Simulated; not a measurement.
# Y2Se6Ag2Ba2, r2SCAN: a self-consistent calculation at fixed positions

Program: an electronic-structure code (development build), plane waves with its own PAW datasets. The cell is strained, with displaced atoms. It was generated, and needn't be a real material.

## Input

Lengths are in Å, energies in eV and positions fractional. Keys for the starting density, mixing and convergence are left out.

```yaml
crystal:
  lattice:
    - [4.183253, -0.038414, -0.005641]
    - [2.155197, -7.587062, -0.196912]
    - [0.014153, -0.294277, -10.788744]
  atoms:
    - { symbol: "Y", position: [0.983446, 0.999615, 0.005096] }
    - { symbol: "Y", position: [0.014241, 0.985604, 0.500478] }
    - { symbol: Se, position: [0.634362, 0.718941, 0.952871] }
    - { symbol: Se, position: [0.35967, 0.280485, 0.449001] }
    - { symbol: Se, position: [0.366518, 0.269962, 0.045135] }
    - { symbol: Se, position: [0.656696, 0.72545, 0.553463] }
    - { symbol: Ag, position: [0.534314, 0.934699, 0.753828] }
    - { symbol: Ag, position: [0.490382, 0.049449, 0.252416] }
    - { symbol: Se, position: [0.065805, 0.848921, 0.246815] }
    - { symbol: Se, position: [0.925445, 0.146158, 0.744767] }
    - { symbol: Ba, position: [0.235391, 0.500135, 0.752458] }
    - { symbol: Ba, position: [0.720018, 0.511826, 0.249703] }
kpoints:
  mp_grid: { grid: [5, 3, 2], shift: [0.0, 0.5, 0.5] }
magnetization:
  spin_polarized: false
scf:
  occupations: { method: fermi_dirac, width: 0.0392 }
  lower_state_search: "off"
hamiltonian:
  pseudopotentials: { kind: paw }
  xc: r2scan
basis:
  ecutwfc: 500
```

## Result

- Free energy: -67746.0699 eV per cell, -5645.5058 eV per atom (its zero depends on the PAW datasets)
- Energy extrapolated to zero smearing: -67746.0699 eV per cell
- Valence electrons: 176
- k-points at the start of the run: 15
- Spin: not polarised

Electrons near each atom are the smooth valence density's integral over a sphere (radii in Å: Y 1.40, Se 1.40, Ag 1.40, Ba 1.40). The spheres may overlap, only waves up to 11 Å⁻¹ are summed, and the values aren't ionic charges.

| Atom | Electrons |
|---|---|
| Y 1 | 8.69 |
| Y 2 | 8.66 |
| Se 3 | 15.08 |
| Se 4 | 15.02 |
| Se 5 | 15.07 |
| Se 6 | 15.10 |
| Ag 7 | 18.13 |
| Ag 8 | 18.12 |
| Se 9 | 15.24 |
| Se 10 | 15.15 |
| Ba 11 | 7.29 |
| Ba 12 | 7.30 |

Long-wave Fourier components of the smooth valence density, as its integral over the cell times exp(-iG·r), in electrons:

| h k l | d, Å | Re | Im |
|---|---|---|---|
| 0 0 1 | 10.778 | 0.49 | 0.12 |
| 0 1 0 | 7.559 | 43.5 | 3.27 |
| 0 1 1 | 6.348 | -5.40 | -0.76 |
| 0 1 -1 | 6.040 | 5.78 | 0.58 |
| 0 0 2 | 5.389 | -12.1 | -0.61 |
| 0 1 2 | 4.502 | -24.9 | -3.16 |
| 0 1 -2 | 4.282 | -27.4 | -0.76 |
| 1 1 0 | 4.050 | -26.8 | 3.27 |
| 1 0 0 | 4.013 | -25.7 | 3.82 |
| 1 1 1 | 3.811 | 20.9 | -2.00 |
| 0 2 0 | 3.779 | -10.5 | 1.65 |
| 1 0 -1 | 3.776 | 14.7 | -1.00 |
| 1 1 -1 | 3.771 | -19.1 | 0.61 |
| 1 0 1 | 3.746 | -19.0 | 1.63 |

This state isn't known to be the ground state.
